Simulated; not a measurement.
# O6Sr2CuTe, PBE: a self-consistent calculation at fixed positions

Program: an electronic-structure code (development build), plane waves with its own PAW datasets. The cell is strained, with displaced atoms. It was generated, and needn't be a real material.

## Input

Lengths are in Å, energies in eV and positions fractional. Keys for the starting density, mixing and convergence are left out.

```yaml
crystal:
  lattice:
    - [0.13137, 5.582298, -0.088364]
    - [5.678562, 0.13137, -0.044084]
    - [2.939328, 2.925711, -4.351378]
  atoms:
    - { symbol: O, position: [0.20815, 0.310817, 0.012471] }
    - { symbol: O, position: [0.276508, 0.769197, 0.007123] }
    - { symbol: O, position: [0.786662, 0.709768, 0.99918] }
    - { symbol: O, position: [0.712126, 0.187225, 0.972979] }
    - { symbol: O, position: [0.304916, 0.271419, 0.413239] }
    - { symbol: O, position: [0.72486, 0.741695, 0.521823] }
    - { symbol: Sr, position: [0.759855, 0.264421, 0.505215] }
    - { symbol: Sr, position: [0.262361, 0.764499, 0.494629] }
    - { symbol: Cu, position: [0.020075, 0.036228, 0.970256] }
    - { symbol: Te, position: [0.514482, 0.493233, 0.999573] }
kpoints:
  mp_grid: { grid: [4, 4, 4], shift: [0.5, 0.5, 0.0] }
magnetization:
  spin_polarized: false
scf:
  occupations: { method: fermi_dirac }
  lower_state_search: "off"
hamiltonian:
  pseudopotentials: { kind: paw }
  xc: pbe
basis:
  ecutwfc: 420
```

## Result

- Free energy: -24099.8990 eV per cell, -2409.9899 eV per atom (its zero depends on the PAW datasets)
- Energy extrapolated to zero smearing: -24099.8368 eV per cell
- Valence electrons: 91
- k-points at the start of the run: 32
- Spin: not polarised

Electrons near each atom are the smooth valence density's integral over a sphere (radii in Å: O 0.95, Sr 1.40, Cu 1.40, Te 1.40). The spheres may overlap, only waves up to 11 Å⁻¹ are summed, and the values aren't ionic charges.

| Atom | Electrons |
|---|---|
| O 1 | 5.68 |
| O 2 | 5.66 |
| O 3 | 5.65 |
| O 4 | 5.70 |
| O 5 | 5.82 |
| O 6 | 5.62 |
| Sr 7 | 8.03 |
| Sr 8 | 8.01 |
| Cu 9 | 18.62 |
| Te 10 | 15.14 |

Long-wave Fourier components of the smooth valence density, as its integral over the cell times exp(-iG·r), in electrons:

| h k l | d, Å | Re | Im |
|---|---|---|---|
| 0 1 1 | 4.762 | 2.30 | -0.54 |
| 1 0 1 | 4.742 | 2.12 | 1.54 |
| 0 1 0 | 4.699 | 2.46 | -3.56 |
| 1 0 0 | 4.607 | 2.17 | -0.76 |
| 0 0 1 | 4.283 | 26.0 | 1.30 |
| 1 1 1 | 4.072 | 23.4 | 2.47 |
| 1 -1 0 | 3.888 | 23.2 | 1.10 |
| 1 1 2 | 3.002 | 22.3 | -0.76 |
| 1 1 0 | 2.903 | 21.7 | -3.94 |
| 1 -1 1 | 2.896 | 21.5 | 2.47 |
| 1 -1 -1 | 2.862 | 22.7 | 2.00 |
| 0 2 1 | 2.837 | 26.0 | -4.75 |
| 2 0 1 | 2.788 | 24.2 | -4.51 |
| 1 0 2 | 2.575 | 6.80 | 4.41 |

This state isn't known to be the ground state.
